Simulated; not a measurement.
# CrSe2Li, r2SCAN: a self-consistent calculation at fixed positions

Program: an electronic-structure code (development build), plane waves with its own PAW datasets. The cell is a known structure type with other elements put in, then strained and with its atoms displaced. It was generated, and needn't be a real material.

## Input

Lengths are in Å, energies in eV and positions fractional. Keys for the starting density, mixing and convergence are left out.

```yaml
crystal:
  lattice:
    - [1.803371, 3.135545, 0.018941]
    - [-1.820064, 3.145183, -0.008763]
    - [0.048258, 0.010236, 6.263597]
  atoms:
    - { symbol: Cr, position: [0.993268, 0.005372, 0.98729] }
    - { symbol: Se, position: [0.322894, 0.339963, 0.223182] }
    - { symbol: Se, position: [0.64761, 0.643854, 0.791723] }
    - { symbol: Li, position: [0.98424, 0.001294, 0.508838] }
kpoints:
  mp_grid: { grid: [6, 6, 3], shift: [0.0, 0.5, 0.0] }
magnetization:
  spin_polarized: true
  magnetic_field: -285.67
scf:
  occupations: { method: fermi_dirac }
hamiltonian:
  pseudopotentials: { kind: paw }
  xc: r2scan
basis:
  ecutwfc: 500
```

## Result

- Free energy: -14548.3562 eV per cell, -3637.0890 eV per atom (its zero depends on the PAW datasets)
- Energy extrapolated to zero smearing: -14548.3559 eV per cell
- Valence electrons: 49
- k-points at the start of the run: 54
- Spin: collinear
- Total spin moment of the cell: about -3.0 μB

Electrons near each atom are the smooth valence density's integral over a sphere (radii in Å: Cr 1.40, Se 1.40, Li 1.40). The spheres may overlap, only waves up to 11 Å⁻¹ are summed, and the values aren't ionic charges. The spin moments are the program's own, from other spheres that don't overlap.

| Atom | Electrons | Spin moment, μB |
|---|---|---|
| Cr 1 | 13.43 | -2.76 |
| Se 2 | 15.19 | 0.06 |
| Se 3 | 15.34 | 0.05 |
| Li 4 | 2.61 | 0.00 |

Long-wave Fourier components of the smooth valence density, as its integral over the cell times exp(-iG·r), in electrons:

| h k l | d, Å | Re | Im |
|---|---|---|---|
| 0 0 1 | 6.263 | 16.1 | 0.82 |
| 0 1 0 | 3.146 | -1.52 | -0.99 |
| 1 1 0 | 3.140 | 2.73 | -1.03 |
| 0 0 2 | 3.131 | -9.03 | 3.23 |
| 1 0 0 | 3.131 | -0.26 | -0.48 |
| 0 1 -1 | 2.824 | 21.2 | 0.28 |
| 1 0 1 | 2.817 | -12.6 | 0.11 |
| 1 1 1 | 2.811 | 24.1 | 2.38 |
| 1 1 -1 | 2.804 | -13.0 | -4.80 |
| 0 1 1 | 2.798 | -12.0 | 0.44 |
| 1 0 -1 | 2.784 | 22.0 | 1.47 |
| 0 1 -2 | 2.232 | 23.6 | 0.86 |
| 1 0 2 | 2.231 | 10.9 | 1.46 |
| 1 1 2 | 2.221 | 21.6 | 1.86 |

This state isn't known to be the ground state.
